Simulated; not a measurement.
# Ba2Br2B2Se8, a composed functional: a self-consistent calculation at fixed positions

Program: an electronic-structure code (development build), plane waves with its own PAW datasets. The cell is a known structure type with other elements put in, at an estimated volume. It was generated, and needn't be a real material.

## Input

Lengths are in Å, energies in eV and positions fractional. Keys for the starting density, mixing and convergence are left out.

```yaml
crystal:
  lattice:
    - [6.039858, 0.0, 0.0]
    - [0.0, 10.803119, 0.0]
    - [0.0, 0.0, 5.469144]
  atoms:
    - { symbol: Ba, position: [0.0, 0.70204, 0.9777] }
    - { symbol: Ba, position: [0.5, 0.29796, 0.4777] }
    - { symbol: Br, position: [0.5, 0.51853, 0.9849] }
    - { symbol: Br, position: [0.0, 0.48147, 0.4849] }
    - { symbol: B, position: [0.5, 0.8673, 0.403] }
    - { symbol: B, position: [0.0, 0.1327, 0.903] }
    - { symbol: Se, position: [0.5, 0.8561, 0.1041] }
    - { symbol: Se, position: [0.0, 0.1439, 0.6041] }
    - { symbol: Se, position: [0.2811, 0.7988, 0.468] }
    - { symbol: Se, position: [0.2189, 0.2012, 0.968] }
    - { symbol: Se, position: [0.7189, 0.7988, 0.468] }
    - { symbol: Se, position: [0.7811, 0.2012, 0.968] }
    - { symbol: Se, position: [0.5, 0.0085, 0.477] }
    - { symbol: Se, position: [0.0, 0.9915, 0.977] }
kpoints:
  mp_grid: { grid: [3, 2, 4], shift: [0.0, 0.5, 0.5] }
magnetization:
  spin_polarized: false
scf:
  occupations: { method: fermi_dirac }
  lower_state_search: "off"
hamiltonian:
  pseudopotentials: { kind: paw }
  xc: { exchange: { rpbe: 0.5, pbe: 0.5 }, correlation: lyp }
basis:
  ecutwfc: 420
```

## Result

- Free energy: -61541.7896 eV per cell, -4395.8421 eV per atom (its zero depends on the PAW datasets)
- Energy extrapolated to zero smearing: -61541.6346 eV per cell
- Valence electrons: 168
- k-points at the start of the run: 4
- Spin: not polarised

Electrons near each atom are the smooth valence density's integral over a sphere (radii in Å: Ba 1.40, Br 1.40, B 1.15, Se 1.40). The spheres may overlap, only waves up to 11 Å⁻¹ are summed, and the values aren't ionic charges.

| Atom | Electrons |
|---|---|
| Ba 1 | 7.32 |
| Ba 2 | 7.32 |
| Br 3 | 6.08 |
| Br 4 | 6.08 |
| B 5 | 6.83 |
| B 6 | 6.83 |
| Se 7 | 15.60 |
| Se 8 | 15.60 |
| Se 9 | 15.77 |
| Se 10 | 15.77 |
| Se 11 | 15.77 |
| Se 12 | 15.77 |
| Se 13 | 15.68 |
| Se 14 | 15.68 |

Long-wave Fourier components of the smooth valence density, as its integral over the cell times exp(-iG·r), in electrons:

| h k l | d, Å | Re | Im |
|---|---|---|---|
| 0 1 0 | 10.803 | 53.8 | 0.00 |
| 0 2 0 | 5.402 | -25.3 | 0.00 |
| 1 1 0 | 5.272 | 0.00 | -22.7 |
| 1 -1 0 | 5.272 | 0.00 | 22.7 |
| 0 1 1 | 4.880 | 23.3 | -22.3 |
| 0 1 -1 | 4.880 | -23.3 | -22.3 |
| 1 0 1 | 4.054 | 19.6 | 24.0 |
| 1 0 -1 | 4.054 | 19.6 | -24.0 |
| 1 2 0 | 4.026 | 0.00 | -35.1 |
| 1 -2 0 | 4.026 | 0.00 | 35.1 |
| 0 2 1 | 3.843 | 23.2 | -16.8 |
| 0 2 -1 | 3.843 | -23.2 | -16.8 |
| 1 1 1 | 3.796 | 22.6 | 15.3 |
| 1 1 -1 | 3.796 | 22.6 | -15.3 |

This state isn't known to be the ground state.
